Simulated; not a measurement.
# BCl2, PBE: a self-consistent calculation at fixed positions

Program: an electronic-structure code (development build), plane waves with its own PAW datasets. The system is an isolated atom, molecule or cluster in a periodic box.

## Input

Lengths are in Å, energies in eV and positions fractional. Keys for the starting density, mixing and convergence are left out.

```yaml
crystal:
  lattice:
    - [11.117886, 0.0, 0.0]
    - [0.0, 11.117886, 0.0]
    - [0.0, 0.0, 11.117886]
  atoms:
    - { symbol: B, position: [0.5, 0.5, 0.5] }
    - { symbol: Cl, position: [0.5, 0.5, 0.65269627] }
    - { symbol: Cl, position: [0.5, 0.5, 0.34730373] }
kpoints:
  mp_grid: { grid: [1, 1, 1], shift: [0.0, 0.0, 0.0] }
magnetization:
  spin_polarized: false
scf:
  occupations: { method: gaussian, width: 0.0716 }
  lower_state_search: "off"
hamiltonian:
  pseudopotentials: { kind: paw }
  xc: pbe
basis:
  ecutwfc: 420
```

## Result

- Free energy: -2313.6539 eV per cell, -771.2180 eV per atom (its zero depends on the PAW datasets)
- Energy extrapolated to zero smearing: -2313.6217 eV per cell
- Valence electrons: 17
- k-points at the start of the run: 1
- Spin: not polarised

Electrons near each atom are the smooth valence density's integral over a sphere (radii in Å: B 1.15, Cl 1.28). The spheres may overlap, only waves up to 11 Å⁻¹ are summed, and the values aren't ionic charges.

| Atom | Electrons |
|---|---|
| B 1 | 3.22 |
| Cl 2 | 6.34 |
| Cl 3 | 6.34 |

Long-wave Fourier components of the smooth valence density, as its integral over the cell times exp(-iG·r), in electrons:

| h k l | d, Å | Re | Im |
|---|---|---|---|
| 0 0 1 | 11.118 | -10.4 | 0.00 |
| 0 1 0 | 11.118 | -16.1 | 0.00 |
| 1 0 0 | 11.118 | -16.1 | 0.00 |
| 0 1 1 | 7.862 | 9.86 | 0.00 |
| 0 1 -1 | 7.862 | 9.86 | 0.00 |
| 1 0 1 | 7.862 | 9.86 | 0.00 |
| 1 0 -1 | 7.862 | 9.86 | 0.00 |
| 1 1 0 | 7.862 | 15.2 | 0.00 |
| 1 -1 0 | 7.862 | 15.2 | 0.00 |
| 1 1 1 | 6.419 | -9.32 | 0.00 |
| 1 1 -1 | 6.419 | -9.32 | 0.00 |
| 1 -1 1 | 6.419 | -9.32 | 0.00 |
| 1 -1 -1 | 6.419 | -9.32 | 0.00 |
| 0 0 2 | 5.559 | -1.59 | 0.00 |

This state isn't known to be the ground state.
